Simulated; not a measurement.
# LuCo2Si2, HSE06: a self-consistent calculation at fixed positions

Program: an electronic-structure code (development build), plane waves with its own PAW datasets. The cell is a known structure type with other elements put in, then strained and with its atoms displaced. It was generated, and needn't be a real material.

## Input

Lengths are in Å, energies in eV and positions fractional. Keys for the starting density, mixing and convergence are left out.

```yaml
crystal:
  lattice:
    - [-0.000384, 4.033861, -0.000294]
    - [4.030861, -0.000384, 0.002314]
    - [2.012603, 2.017074, -4.591988]
  atoms:
    - { symbol: Lu, position: [0.987405, 0.943805, 0.038069] }
    - { symbol: Co, position: [0.767356, 0.23429, 0.559091] }
    - { symbol: Co, position: [0.183289, 0.714502, 0.453694] }
    - { symbol: Si, position: [0.307333, 0.293216, 0.428883] }
    - { symbol: Si, position: [0.693438, 0.706093, 0.622179] }
kpoints:
  mp_grid: { grid: [3, 3, 3], shift: [0, 0, 0] }
magnetization:
  spin_polarized: false
scf:
  occupations: { method: methfessel_paxton, width: 0.246 }
hamiltonian:
  pseudopotentials: { kind: paw }
  xc: hse06
basis:
  ecutwfc: 420
```

## Result

The hybrid ran on the mesh above. Its free energy and density were then corrected to a 5×5×4 mesh, by adding the change that a PBE run showed between the two meshes.

- Free energy: -26250.4174 eV per cell, -5250.0835 eV per atom (its zero depends on the PAW datasets)
- Valence electrons: 67
- k-points at the start of the run: 14
- Spin: not polarised

Electrons near each atom are the smooth valence density's integral over a sphere (radii in Å: Lu 1.40, Co 1.39, Si 1.40). The spheres may overlap, only waves up to 11 Å⁻¹ are summed, and the values aren't ionic charges.

| Atom | Electrons |
|---|---|
| Lu 1 | 22.87 |
| Co 2 | 17.99 |
| Co 3 | 18.14 |
| Si 4 | 5.09 |
| Si 5 | 5.05 |

Long-wave Fourier components of the smooth valence density, as its integral over the cell times exp(-iG·r), in electrons:

| h k l | d, Å | Re | Im |
|---|---|---|---|
| 0 0 1 | 4.593 | -11.9 | -3.20 |
| 1 0 1 | 3.694 | 2.22 | -4.72 |
| 1 0 0 | 3.693 | 25.0 | 2.64 |
| 0 1 0 | 3.693 | 15.3 | 6.34 |
| 0 1 1 | 3.690 | 28.6 | 3.66 |
| 1 -1 0 | 2.852 | -6.46 | -4.38 |
| 1 1 1 | 2.851 | -0.67 | -2.60 |
| 0 1 -1 | 2.440 | 7.31 | 7.19 |
| 1 0 2 | 2.439 | 32.3 | -4.62 |
| 1 0 -1 | 2.439 | 16.3 | 5.08 |
| 0 1 2 | 2.437 | 0.66 | -3.31 |
| 1 -1 1 | 2.424 | 31.4 | -8.06 |
| 1 1 0 | 2.423 | 32.8 | 13.0 |
| 1 -1 -1 | 2.422 | 36.3 | 0.13 |

This state isn't known to be the ground state.
